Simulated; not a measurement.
# Sc10Sn6, a composed functional: a self-consistent calculation at fixed positions

Program: an electronic-structure code (development build), plane waves with its own PAW datasets. The cell is a known structure type with other elements put in, at an estimated volume, with no exact symmetry. It was generated, and needn't be a real material.

## Input

Lengths are in Å, energies in eV and positions fractional. Keys for the starting density, mixing and convergence are left out.

```yaml
crystal:
  lattice:
    - [8.34087505, 0.10817329, 0.02195232]
    - [-4.07675668, 6.96983747, 0.04206336]
    - [0.01591952, 0.0444136, 6.0525323]
  atoms:
    - { symbol: Sc, position: [0.20277, 0.981009, 0.2593] }
    - { symbol: Sc, position: [0.212099, 0.239776, 0.768416] }
    - { symbol: Sc, position: [0.971034, 0.24031, 0.253549] }
    - { symbol: Sc, position: [0.815453, 0.039925, 0.787418] }
    - { symbol: Sc, position: [0.775771, 0.741624, 0.285462] }
    - { symbol: Sc, position: [0.044182, 0.797039, 0.766877] }
    - { symbol: Sc, position: [0.324485, 0.675692, 0.974118] }
    - { symbol: Sc, position: [0.636947, 0.348743, 0.522934] }
    - { symbol: Sc, position: [0.655096, 0.318546, 0.944128] }
    - { symbol: Sc, position: [0.305152, 0.661338, 0.521592] }
    - { symbol: Sn, position: [0.632532, 0.018689, 0.243298] }
    - { symbol: Sn, position: [0.554091, 0.567327, 0.699499] }
    - { symbol: Sn, position: [0.00709, 0.596756, 0.254361] }
    - { symbol: Sn, position: [0.444104, 0.040451, 0.723283] }
    - { symbol: Sn, position: [0.341025, 0.372082, 0.26834] }
    - { symbol: Sn, position: [0.015954, 0.399276, 0.658493] }
kpoints:
  mp_grid: { grid: [3, 3, 3], shift: [0.0, 0.0, 0.5] }
magnetization:
  spin_polarized: false
scf:
  occupations: { method: fermi_dirac, width: 0.0104 }
  lower_state_search: "off"
hamiltonian:
  pseudopotentials: { kind: paw }
  xc: { exchange: { b88: 0.64, rpw86: 0.36 }, correlation: vwn5 }
basis:
  ecutwfc: 420
```

## Result

- Free energy: -58358.7120 eV per cell, -3647.4195 eV per atom (its zero depends on the PAW datasets)
- Energy extrapolated to zero smearing: -58358.7105 eV per cell
- Valence electrons: 194
- k-points at the start of the run: 14
- Spin: not polarised

Electrons near each atom are the smooth valence density's integral over a sphere (radii in Å: Sc 1.40, Sn 1.40). The spheres may overlap, only waves up to 11 Å⁻¹ are summed, and the values aren't ionic charges.

| Atom | Electrons |
|---|---|
| Sc 1 | 9.57 |
| Sc 2 | 9.70 |
| Sc 3 | 9.84 |
| Sc 4 | 9.58 |
| Sc 5 | 9.52 |
| Sc 6 | 9.49 |
| Sc 7 | 9.62 |
| Sc 8 | 10.02 |
| Sc 9 | 9.79 |
| Sc 10 | 9.95 |
| Sn 11 | 12.56 |
| Sn 12 | 12.70 |
| Sn 13 | 12.70 |
| Sn 14 | 12.73 |
| Sn 15 | 12.56 |
| Sn 16 | 12.83 |

Long-wave Fourier components of the smooth valence density, as the integral over the cell of the density times exp(-iG·r), in electrons:

| h k l | d, Å | Re | Im |
|---|---|---|---|
| 1 0 0 | 7.254 | -3.76 | -6.86 |
| 1 -1 0 | 7.089 | -12.7 | 3.56 |
| 0 1 0 | 7.021 | -12.5 | -10.3 |
| 0 0 1 | 6.052 | -12.7 | 4.62 |
| 1 0 1 | 4.675 | 3.63 | -9.44 |
| 1 0 -1 | 4.620 | -2.70 | 12.1 |
| 0 1 1 | 4.618 | 17.5 | -0.67 |
| 1 -1 -1 | 4.610 | -2.72 | 0.98 |
| 1 -1 1 | 4.595 | 0.16 | -0.19 |
| 0 1 -1 | 4.551 | 6.13 | 2.31 |
| 2 -1 0 | 4.169 | -4.96 | 2.31 |
| 1 1 0 | 4.128 | 2.43 | 11.5 |
| 1 -2 0 | 4.037 | -14.1 | -0.09 |
| 2 0 0 | 3.627 | 3.44 | -8.05 |

This state isn't known to be the ground state.
